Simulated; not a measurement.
# Ga6Ag10, PBE: a self-consistent calculation at fixed positions

Program: an electronic-structure code (development build), plane waves with its own PAW datasets. The cell is a known structure type with other elements put in, then strained and with its atoms displaced. It was generated, and needn't be a real material.

## Input

Lengths are in Å, energies in eV and positions fractional. Keys for the starting density, mixing and convergence are left out.

```yaml
crystal:
  lattice:
    - [3.714902, 6.30142, 0.0376]
    - [-4.174792, 6.566937, -0.155778]
    - [0.131232, -0.046303, 5.257086]
  atoms:
    - { symbol: Ga, position: [0.591923, 0.406505, 0.238011] }
    - { symbol: Ga, position: [0.596827, 0.006186, 0.754751] }
    - { symbol: Ga, position: [0.983291, 0.601018, 0.274174] }
    - { symbol: Ga, position: [0.388941, 0.607213, 0.768774] }
    - { symbol: Ga, position: [0.363332, 0.022689, 0.234115] }
    - { symbol: Ga, position: [0.007138, 0.396341, 0.801065] }
    - { symbol: Ag, position: [0.273422, 0.741667, 0.255697] }
    - { symbol: Ag, position: [0.271523, 0.998509, 0.726606] }
    - { symbol: Ag, position: [0.989822, 0.251105, 0.258098] }
    - { symbol: Ag, position: [0.745724, 0.256266, 0.740365] }
    - { symbol: Ag, position: [0.743159, 0.992522, 0.268814] }
    - { symbol: Ag, position: [0.999585, 0.720047, 0.752909] }
    - { symbol: Ag, position: [0.33546, 0.349965, 0.983502] }
    - { symbol: Ag, position: [0.664524, 0.668444, 0.458828] }
    - { symbol: Ag, position: [0.684589, 0.646308, 0.999869] }
    - { symbol: Ag, position: [0.340822, 0.331611, 0.508284] }
kpoints:
  mp_grid: { grid: [3, 3, 4], shift: [0.5, 0.0, 0.5] }
magnetization:
  spin_polarized: false
scf:
  occupations: { method: fermi_dirac }
  lower_state_search: "off"
hamiltonian:
  pseudopotentials: { kind: paw }
  xc: pbe
basis:
  ecutwfc: 420
```

## Result

- Free energy: -98600.2534 eV per cell, -6162.5158 eV per atom (its zero depends on the PAW datasets)
- Energy extrapolated to zero smearing: -98600.1841 eV per cell
- Valence electrons: 268
- k-points at the start of the run: 18
- Spin: not polarised

Electrons near each atom are the smooth valence density's integral over a sphere (radii in Å: Ga 1.40, Ag 1.40). The spheres may overlap, only waves up to 11 Å⁻¹ are summed, and the values aren't ionic charges.

| Atom | Electrons |
|---|---|
| Ga 1 | 12.30 |
| Ga 2 | 12.18 |
| Ga 3 | 12.28 |
| Ga 4 | 12.20 |
| Ga 5 | 12.17 |
| Ga 6 | 12.30 |
| Ag 7 | 18.13 |
| Ag 8 | 18.10 |
| Ag 9 | 18.16 |
| Ag 10 | 18.09 |
| Ag 11 | 18.00 |
| Ag 12 | 18.15 |
| Ag 13 | 18.44 |
| Ag 14 | 18.41 |
| Ag 15 | 18.46 |
| Ag 16 | 18.34 |

Long-wave Fourier components of the smooth valence density, as its integral over the cell times exp(-iG·r), in electrons:

| h k l | d, Å | Re | Im |
|---|---|---|---|
| 0 1 0 | 6.925 | -22.6 | -1.07 |
| 1 0 0 | 6.513 | -18.2 | 0.16 |
| 1 1 0 | 6.422 | -18.0 | -1.99 |
| 0 0 1 | 5.252 | -0.48 | -2.14 |
| 0 1 -1 | 4.291 | -14.2 | -0.34 |
| 1 0 1 | 4.154 | 7.15 | -0.35 |
| 1 1 -1 | 4.097 | 8.84 | 1.33 |
| 0 1 1 | 4.085 | -4.08 | -2.03 |
| 1 1 1 | 4.035 | -9.57 | -4.69 |
| 1 0 -1 | 4.025 | -4.95 | -0.09 |
| 1 -1 0 | 3.934 | -0.14 | -3.17 |
| 1 2 0 | 3.874 | 0.10 | -6.15 |
| 2 1 0 | 3.657 | -6.20 | -4.13 |
| 0 2 0 | 3.462 | -18.4 | -7.81 |

This state isn't known to be the ground state.
